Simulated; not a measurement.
# Si2Ag2Gd, r2SCAN: a self-consistent calculation at fixed positions

Program: an electronic-structure code (development build), plane waves with its own PAW datasets. The cell is a known structure type with other elements put in, then strained and with its atoms displaced. It was generated, and needn't be a real material.

## Input

Lengths are in Å, energies in eV and positions fractional. Keys for the starting density, mixing and convergence are left out.

```yaml
crystal:
  lattice:
    - [0.021078, 4.215762, 0.01343]
    - [4.18886, 0.021078, -0.002912]
    - [2.108664, 2.101378, -5.322217]
  atoms:
    - { symbol: Si, position: [0.393873, 0.384094, 0.23296] }
    - { symbol: Si, position: [0.622155, 0.624106, 0.748604] }
    - { symbol: Ag, position: [0.746411, 0.246409, 0.485937] }
    - { symbol: Ag, position: [0.246929, 0.758496, 0.494863] }
    - { symbol: Gd, position: [0.998115, 0.007391, 0.00977] }
kpoints:
  mp_grid: { grid: [5, 5, 4], shift: [0.0, 0.5, 0.0] }
magnetization:
  spin_polarized: false
scf:
  occupations: { method: fermi_dirac }
  lower_state_search: standard
hamiltonian:
  pseudopotentials: { kind: paw }
  xc: r2scan
basis:
  ecutwfc: 500
```

## Result

- Free energy: -25826.0306 eV per cell, -5165.2061 eV per atom (its zero depends on the PAW datasets)
- Energy extrapolated to zero smearing: -25825.9620 eV per cell
- Valence electrons: 64
- k-points at the start of the run: 51
- Spin: not polarised

Electrons near each atom are the smooth valence density's integral over a sphere (radii in Å: Si 1.40, Ag 1.40, Gd 1.40). The spheres may overlap, only waves up to 11 Å⁻¹ are summed, and the values aren't ionic charges.

| Atom | Electrons |
|---|---|
| Si 1 | 3.50 |
| Si 2 | 3.46 |
| Ag 3 | 18.38 |
| Ag 4 | 18.37 |
| Gd 5 | 15.79 |

Long-wave Fourier components of the smooth valence density, as its integral over the cell times exp(-iG·r), in electrons:

| h k l | d, Å | Re | Im |
|---|---|---|---|
| 0 0 1 | 5.327 | -17.9 | -2.88 |
| 1 0 0 | 3.929 | 9.78 | 0.29 |
| 1 0 1 | 3.911 | 10.9 | -0.58 |
| 0 1 1 | 3.900 | 7.90 | -1.55 |
| 0 1 0 | 3.896 | 11.0 | -0.54 |
| 1 1 1 | 2.986 | -12.6 | -2.71 |
| 1 -1 0 | 2.957 | -12.6 | -0.36 |
| 1 0 -1 | 2.725 | 9.95 | 0.63 |
| 0 1 2 | 2.711 | 12.6 | -1.30 |
| 1 0 2 | 2.708 | 9.22 | -1.19 |
| 0 1 -1 | 2.707 | 10.3 | 0.08 |
| 0 0 2 | 2.664 | 30.6 | 1.42 |
| 1 1 0 | 2.609 | 31.9 | -0.19 |
| 1 1 2 | 2.601 | 31.3 | 1.38 |

This state isn't known to be the ground state.
